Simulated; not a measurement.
# Li2, r2SCAN: a self-consistent calculation at fixed positions

Program: an electronic-structure code (development build), plane waves with its own PAW datasets. The system is an isolated atom, molecule or cluster in a periodic box.

## Input

Lengths are in Å, energies in eV and positions fractional. Keys for the starting density, mixing and convergence are left out.

```yaml
crystal:
  lattice:
    - [11.771154, 0.0, 0.0]
    - [0.0, 11.252594, 0.0]
    - [0.0, 0.0, 13.884659]
  atoms:
    - { symbol: Li, position: [0.923981, 0.306592, 0.309801] }
    - { symbol: Li, position: [0.897697, 0.335072, 0.52445] }
kpoints:
  mp_grid: { grid: [1, 1, 1], shift: [0.0, 0.0, 0.0] }
magnetization:
  spin_polarized: false
scf:
  occupations: { method: fermi_dirac }
  lower_state_search: "off"
hamiltonian:
  pseudopotentials: { kind: paw }
  xc: r2scan
basis:
  ecutwfc: 500
```

## Result

- Free energy: -407.8668 eV per cell, -203.9334 eV per atom (its zero depends on the PAW datasets)
- Energy extrapolated to zero smearing: -407.8657 eV per cell
- Valence electrons: 6
- k-points at the start of the run: 1
- Spin: not polarised

Electrons near each atom are the smooth valence density's integral over a sphere (radii in Å: Li 1.40). The spheres may overlap, only waves up to 11 Å⁻¹ are summed, and the values aren't ionic charges.

| Atom | Electrons |
|---|---|
| Li 1 | 2.24 |
| Li 2 | 2.24 |

Long-wave Fourier components of the smooth valence density, as its integral over the cell times exp(-iG·r), in electrons:

| h k l | d, Å | Re | Im |
|---|---|---|---|
| 0 0 1 | 13.885 | -4.06 | -2.33 |
| 1 0 0 | 11.771 | 4.69 | 2.94 |
| 0 1 0 | 11.253 | -2.37 | -4.96 |
| 1 0 1 | 8.979 | -2.14 | -4.02 |
| 1 0 -1 | 8.979 | -4.10 | -0.16 |
| 0 1 1 | 8.742 | -0.31 | 4.05 |
| 0 1 -1 | 8.742 | 3.73 | 2.58 |
| 1 1 0 | 8.134 | 0.59 | -5.14 |
| 1 -1 0 | 8.134 | -4.31 | 2.74 |
| 1 1 1 | 7.018 | -2.39 | 3.24 |
| 1 1 -1 | 7.018 | 1.60 | 3.74 |
| 1 -1 1 | 7.018 | 4.44 | -0.20 |
| 1 -1 -1 | 7.018 | 1.65 | -3.14 |
| 0 0 2 | 6.942 | 0.84 | 1.44 |

This state isn't known to be the ground state.
